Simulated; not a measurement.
# Zn2As2Ca, HSE06: a self-consistent calculation at fixed positions

Program: an electronic-structure code (development build), plane waves with its own PAW datasets. The cell is a known structure type with other elements put in, then strained and with its atoms displaced. It was generated, and needn't be a real material.

## Input

Lengths are in Å, energies in eV and positions fractional. Keys for the starting density, mixing and convergence are left out.

```yaml
crystal:
  lattice:
    - [2.077609, 3.593322, 0.001548]
    - [-2.076303, 3.592569, 0.001522]
    - [4.4e-05, 0.003001, 7.027059]
  atoms:
    - { symbol: Zn, position: [0.358419, 0.33291, 0.647188] }
    - { symbol: Zn, position: [0.671855, 0.634769, 0.367303] }
    - { symbol: As, position: [0.352145, 0.336016, 0.253792] }
    - { symbol: As, position: [0.668995, 0.644859, 0.736443] }
    - { symbol: Ca, position: [0.003295, 0.978662, 0.997182] }
kpoints:
  mp_grid: { grid: [3, 3, 2], shift: [0, 0, 0] }
magnetization:
  spin_polarized: false
scf:
  occupations: { method: fermi_dirac, width: 0.0304 }
hamiltonian:
  pseudopotentials: { kind: paw }
  xc: hse06
basis:
  ecutwfc: 420
```

## Result

The hybrid ran on the mesh above. Its free energy and density were then corrected to a 5×5×3 mesh, by adding the change that a PBE run showed between the two meshes.

- Free energy: -18173.6572 eV per cell, -3634.7314 eV per atom (its zero depends on the PAW datasets)
- Valence electrons: 64
- k-points at the start of the run: 10
- Spin: not polarised

Electrons near each atom are the smooth valence density's integral over a sphere (radii in Å: Zn 1.40, As 1.40, Ca 1.40). The spheres may overlap, only waves up to 11 Å⁻¹ are summed, and the values aren't ionic charges.

| Atom | Electrons |
|---|---|
| Zn 1 | 11.33 |
| Zn 2 | 11.31 |
| As 3 | 14.30 |
| As 4 | 14.36 |
| Ca 5 | 8.41 |

Long-wave Fourier components of the smooth valence density, as its integral over the cell times exp(-iG·r), in electrons:

| h k l | d, Å | Re | Im |
|---|---|---|---|
| 0 0 1 | 7.027 | -6.94 | 0.71 |
| 1 0 0 | 3.597 | -16.0 | 1.65 |
| 0 1 0 | 3.596 | -17.1 | -0.99 |
| 1 1 0 | 3.593 | -8.86 | 0.74 |
| 0 0 2 | 3.514 | -19.2 | -0.81 |
| 1 0 1 | 3.202 | 5.98 | -1.85 |
| 0 1 1 | 3.201 | 6.49 | 0.34 |
| 1 0 -1 | 3.201 | 19.0 | -1.75 |
| 0 1 -1 | 3.200 | 19.4 | 0.56 |
| 1 1 1 | 3.200 | 17.1 | 1.60 |
| 1 1 -1 | 3.198 | 3.26 | 2.14 |
| 1 0 2 | 2.514 | 5.26 | 2.03 |
| 0 1 2 | 2.514 | 5.66 | 2.09 |
| 1 1 2 | 2.513 | 24.6 | -0.28 |

This state isn't known to be the ground state.
